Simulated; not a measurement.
# PtTe2Cl6, B3LYP: a self-consistent calculation at fixed positions

Program: an electronic-structure code (development build), plane waves with its own PAW datasets. The cell is a known structure type with other elements put in, at an estimated volume. It was generated, and needn't be a real material.

## Input

Lengths are in Å, energies in eV and positions fractional. Keys for the starting density, mixing and convergence are left out.

```yaml
crystal:
  lattice:
    - [0.0, 5.010512, 5.010512]
    - [5.010512, 0.0, 5.010512]
    - [5.010512, 5.010512, 0.0]
  atoms:
    - { symbol: Pt, position: [0.0, 0.0, 0.0] }
    - { symbol: Te, position: [0.25, 0.25, 0.25] }
    - { symbol: Te, position: [0.75, 0.75, 0.75] }
    - { symbol: Cl, position: [0.76, 0.24, 0.24] }
    - { symbol: Cl, position: [0.24, 0.76, 0.24] }
    - { symbol: Cl, position: [0.24, 0.76, 0.76] }
    - { symbol: Cl, position: [0.76, 0.24, 0.76] }
    - { symbol: Cl, position: [0.24, 0.24, 0.76] }
    - { symbol: Cl, position: [0.76, 0.76, 0.24] }
kpoints:
  mp_grid: { grid: [2, 2, 2], shift: [0, 0, 0] }
magnetization:
  spin_polarized: false
scf:
  occupations: { method: fermi_dirac }
hamiltonian:
  pseudopotentials: { kind: paw }
  xc: b3lyp
basis:
  ecutwfc: 420
```

## Result

The hybrid ran on the mesh above. Its free energy and density were then corrected to a 3×3×3 mesh, by adding the change that a BLYP run showed between the two meshes.

- Free energy: -33034.2486 eV per cell, -3670.4721 eV per atom (its zero depends on the PAW datasets)
- Valence electrons: 92
- k-points at the start of the run: 3
- Spin: not polarised

Electrons near each atom are the smooth valence density's integral over a sphere (radii in Å: Pt 1.40, Te 1.40, Cl 1.28). The spheres may overlap, only waves up to 11 Å⁻¹ are summed, and the values aren't ionic charges.

| Atom | Electrons |
|---|---|
| Pt 1 | 16.84 |
| Te 2 | 13.69 |
| Te 3 | 13.69 |
| Cl 4 | 6.12 |
| Cl 5 | 6.12 |
| Cl 6 | 6.12 |
| Cl 7 | 6.12 |
| Cl 8 | 6.12 |
| Cl 9 | 6.12 |

Long-wave Fourier components of the smooth valence density, as its integral over the cell times exp(-iG·r), in electrons:

| h k l | d, Å | Re | Im |
|---|---|---|---|
| 0 0 1 | 5.786 | 17.5 | 0.00 |
| 0 1 0 | 5.786 | 17.5 | 0.00 |
| 1 0 0 | 5.786 | 17.5 | 0.00 |
| 1 1 1 | 5.786 | 17.5 | 0.00 |
| 0 1 1 | 5.011 | -0.03 | 0.00 |
| 1 0 1 | 5.011 | -0.03 | 0.00 |
| 1 1 0 | 5.011 | -0.03 | 0.00 |
| 0 1 -1 | 3.543 | 24.7 | 0.00 |
| 1 0 -1 | 3.543 | 24.7 | 0.00 |
| 1 1 2 | 3.543 | 24.7 | 0.00 |
| 1 2 1 | 3.543 | 24.7 | 0.00 |
| 1 -1 0 | 3.543 | 24.7 | 0.00 |
| 2 1 1 | 3.543 | 24.7 | 0.00 |
| 0 1 2 | 3.022 | 10.3 | 0.00 |

This state isn't known to be the ground state.
